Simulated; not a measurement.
# Te, r2SCAN: a self-consistent calculation at fixed positions

Program: an electronic-structure code (development build), plane waves with its own PAW datasets. The cell is a known structure type with other elements put in, at an estimated volume. It was generated, and needn't be a real material.

## Input

Lengths are in Å, energies in eV and positions fractional. Keys for the starting density, mixing and convergence are left out.

```yaml
crystal:
  lattice:
    - [-2.146323, 2.146323, 1.770648]
    - [2.146323, -2.146323, 1.770648]
    - [2.146323, 2.146323, -1.770648]
  atoms:
    - { symbol: Te, position: [0.0, 0.0, 0.0] }
kpoints:
  mp_grid: { grid: [7, 7, 6], shift: [0.0, 0.0, 0.5] }
magnetization:
  spin_polarized: false
scf:
  occupations: { method: fermi_dirac }
  lower_state_search: "off"
hamiltonian:
  pseudopotentials: { kind: paw }
  xc: r2scan
basis:
  ecutwfc: 500
```

## Result

- Free energy: -6994.2970 eV per cell, -6994.2970 eV per atom (its zero depends on the PAW datasets)
- Energy extrapolated to zero smearing: -6994.2817 eV per cell
- Valence electrons: 16
- k-points at the start of the run: 84
- Spin: not polarised

Electrons near each atom are the smooth valence density's integral over a sphere (radii in Å: Te 1.40). The spheres may overlap, only waves up to 11 Å⁻¹ are summed, and the values aren't ionic charges.

| Atom | Electrons |
|---|---|
| Te 1 | 13.83 |

Long-wave Fourier components of the smooth valence density, as its integral over the cell times exp(-iG·r), in electrons:

| h k l | d, Å | Re | Im |
|---|---|---|---|
| 0 0 1 | 3.035 | 9.38 | 0.00 |
| 1 -1 0 | 3.035 | 9.40 | 0.00 |
| 0 1 0 | 2.732 | 8.54 | 0.00 |
| 0 1 -1 | 2.732 | 8.54 | 0.00 |
| 1 0 0 | 2.732 | 8.54 | 0.00 |
| 1 0 -1 | 2.732 | 8.54 | 0.00 |
| 1 -1 1 | 2.146 | 6.51 | 0.00 |
| 1 -1 -1 | 2.146 | 6.51 | 0.00 |
| 1 1 -1 | 1.771 | 5.05 | 0.00 |
| 0 1 1 | 1.688 | 4.70 | 0.00 |
| 0 1 -2 | 1.688 | 4.70 | 0.00 |
| 1 0 1 | 1.688 | 4.70 | 0.00 |
| 1 0 -2 | 1.688 | 4.70 | 0.00 |
| 1 -2 0 | 1.688 | 4.71 | 0.00 |

This state isn't known to be the ground state.
